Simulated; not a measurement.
# I4Bi4, PBE: a self-consistent calculation at fixed positions

Program: an electronic-structure code (development build), plane waves with its own PAW datasets. The cell is strained, with displaced atoms. It was generated, and needn't be a real material.

## Input

Lengths are in Å, energies in eV and positions fractional. Keys for the starting density, mixing and convergence are left out.

```yaml
crystal:
  lattice:
    - [0.044747, 4.494611, 0.067673]
    - [7.014374, -2.17465, 0.092042]
    - [2.975145, -0.120036, -10.331981]
  atoms:
    - { symbol: I, position: [0.853317, 0.73477, 0.60329] }
    - { symbol: I, position: [0.149134, 0.284411, 0.384601] }
    - { symbol: Bi, position: [0.198939, 0.391525, 0.715642] }
    - { symbol: Bi, position: [0.804202, 0.607397, 0.290149] }
    - { symbol: Bi, position: [0.839252, 0.637717, 0.986105] }
    - { symbol: Bi, position: [0.117009, 0.350939, 0.001355] }
    - { symbol: I, position: [0.483925, 0.034268, 0.79623] }
    - { symbol: I, position: [0.518432, 0.927225, 0.22007] }
kpoints:
  mp_grid: { grid: [4, 3, 2], shift: [0.0, 0.0, 0.0] }
magnetization:
  spin_polarized: false
scf:
  occupations: { method: fermi_dirac }
  lower_state_search: "off"
hamiltonian:
  pseudopotentials: { kind: paw }
  xc: pbe
basis:
  ecutwfc: 420
```

## Result

- Free energy: -79639.2581 eV per cell, -9954.9073 eV per atom (its zero depends on the PAW datasets)
- Energy extrapolated to zero smearing: -79639.2493 eV per cell
- Valence electrons: 128
- k-points at the start of the run: 14
- Spin: not polarised

Electrons near each atom are the smooth valence density's integral over a sphere (radii in Å: I 1.40, Bi 1.40). The spheres may overlap, only waves up to 11 Å⁻¹ are summed, and the values aren't ionic charges.

| Atom | Electrons |
|---|---|
| I 1 | 15.02 |
| I 2 | 15.05 |
| Bi 3 | 12.61 |
| Bi 4 | 12.64 |
| Bi 5 | 12.83 |
| Bi 6 | 12.86 |
| I 7 | 15.02 |
| I 8 | 15.07 |

Long-wave Fourier components of the smooth valence density, as the integral over the cell of the density times exp(-iG·r), in electrons:

| h k l | d, Å | Re | Im |
|---|---|---|---|
| 0 0 1 | 10.380 | 4.25 | -0.12 |
| 0 1 0 | 6.795 | -12.4 | 3.09 |
| 0 1 1 | 6.514 | 4.36 | -0.06 |
| 0 0 2 | 5.190 | -16.6 | 5.54 |
| 0 1 -1 | 5.109 | -5.52 | -2.71 |
| 0 1 2 | 4.765 | 0.51 | -2.03 |
| 1 0 0 | 4.301 | 10.1 | 1.85 |
| 1 -1 0 | 4.231 | 6.26 | 4.25 |
| 1 -1 -1 | 4.076 | -20.5 | 1.15 |
| 1 0 1 | 4.052 | 1.80 | 1.17 |
| 1 0 -1 | 3.899 | -13.4 | 0.73 |
| 1 -1 1 | 3.777 | -11.6 | 0.22 |
| 0 1 -2 | 3.688 | -38.1 | -0.80 |
| 0 2 1 | 3.510 | 17.5 | 1.53 |

This state isn't known to be the ground state.
